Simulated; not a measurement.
# Pb4Yb8, PBE: a self-consistent calculation at fixed positions

Program: an electronic-structure code (development build), plane waves with its own PAW datasets. The cell is strained, with displaced atoms. It was generated, and needn't be a real material.

## Input

Lengths are in Å, energies in eV and positions fractional. Keys for the starting density, mixing and convergence are left out.

```yaml
crystal:
  lattice:
    - [7.494566, 0.013864, -0.004134]
    - [0.009687, 5.22574, 0.025346]
    - [-0.005279, 0.046321, 9.584177]
  atoms:
    - { symbol: Pb, position: [0.248887, 0.232081, 0.108601] }
    - { symbol: Pb, position: [0.287826, 0.747775, 0.623934] }
    - { symbol: Pb, position: [0.751558, 0.270346, 0.403694] }
    - { symbol: Pb, position: [0.762256, 0.771368, 0.905153] }
    - { symbol: Yb, position: [0.866866, 0.279652, 0.048584] }
    - { symbol: Yb, position: [0.666744, 0.730969, 0.600732] }
    - { symbol: Yb, position: [0.351859, 0.198551, 0.427279] }
    - { symbol: Yb, position: [0.133568, 0.746107, 0.926034] }
    - { symbol: Yb, position: [0.996113, 0.224412, 0.660851] }
    - { symbol: Yb, position: [0.549603, 0.757853, 0.176696] }
    - { symbol: Yb, position: [0.464174, 0.290377, 0.819241] }
    - { symbol: Yb, position: [0.008803, 0.741296, 0.336172] }
kpoints:
  mp_grid: { grid: [3, 4, 2], shift: [0.5, 0.5, 0.5] }
magnetization:
  spin_polarized: false
scf:
  occupations: { method: fermi_dirac }
  lower_state_search: "off"
hamiltonian:
  pseudopotentials: { kind: paw }
  xc: pbe
basis:
  ecutwfc: 420
```

## Result

- Free energy: -157989.8152 eV per cell, -13165.8179 eV per atom (its zero depends on the PAW datasets)
- Energy extrapolated to zero smearing: -157989.5286 eV per cell
- Valence electrons: 248
- k-points at the start of the run: 12
- Spin: not polarised

Electrons near each atom are the smooth valence density's integral over a sphere (radii in Å: Pb 1.40, Yb 1.40). The spheres may overlap, only waves up to 11 Å⁻¹ are summed, and the values aren't ionic charges.

| Atom | Electrons |
|---|---|
| Pb 1 | 12.21 |
| Pb 2 | 12.26 |
| Pb 3 | 12.21 |
| Pb 4 | 12.32 |
| Yb 5 | 22.10 |
| Yb 6 | 22.11 |
| Yb 7 | 22.06 |
| Yb 8 | 22.11 |
| Yb 9 | 22.00 |
| Yb 10 | 21.97 |
| Yb 11 | 21.98 |
| Yb 12 | 21.96 |

Long-wave Fourier components of the smooth valence density, as its integral over the cell times exp(-iG·r), in electrons:

| h k l | d, Å | Re | Im |
|---|---|---|---|
| 0 0 1 | 9.584 | 0.07 | 7.70 |
| 1 0 0 | 7.495 | 5.19 | 2.87 |
| 1 0 -1 | 5.907 | 6.19 | 2.63 |
| 1 0 1 | 5.901 | 11.9 | 0.62 |
| 0 1 0 | 5.226 | -1.05 | 2.20 |
| 0 0 2 | 4.792 | 13.8 | -0.90 |
| 0 1 1 | 4.607 | 0.94 | -1.74 |
| 0 1 -1 | 4.569 | -15.4 | 7.02 |
| 1 1 0 | 4.294 | -10.9 | -8.91 |
| 1 -1 0 | 4.279 | 12.4 | -8.54 |
| 1 0 -2 | 4.039 | -4.85 | -2.71 |
| 1 0 2 | 4.035 | 33.4 | 9.07 |
| 1 1 1 | 3.929 | 13.8 | 17.7 |
| 1 -1 -1 | 3.920 | -9.90 | -3.59 |

This state isn't known to be the ground state.
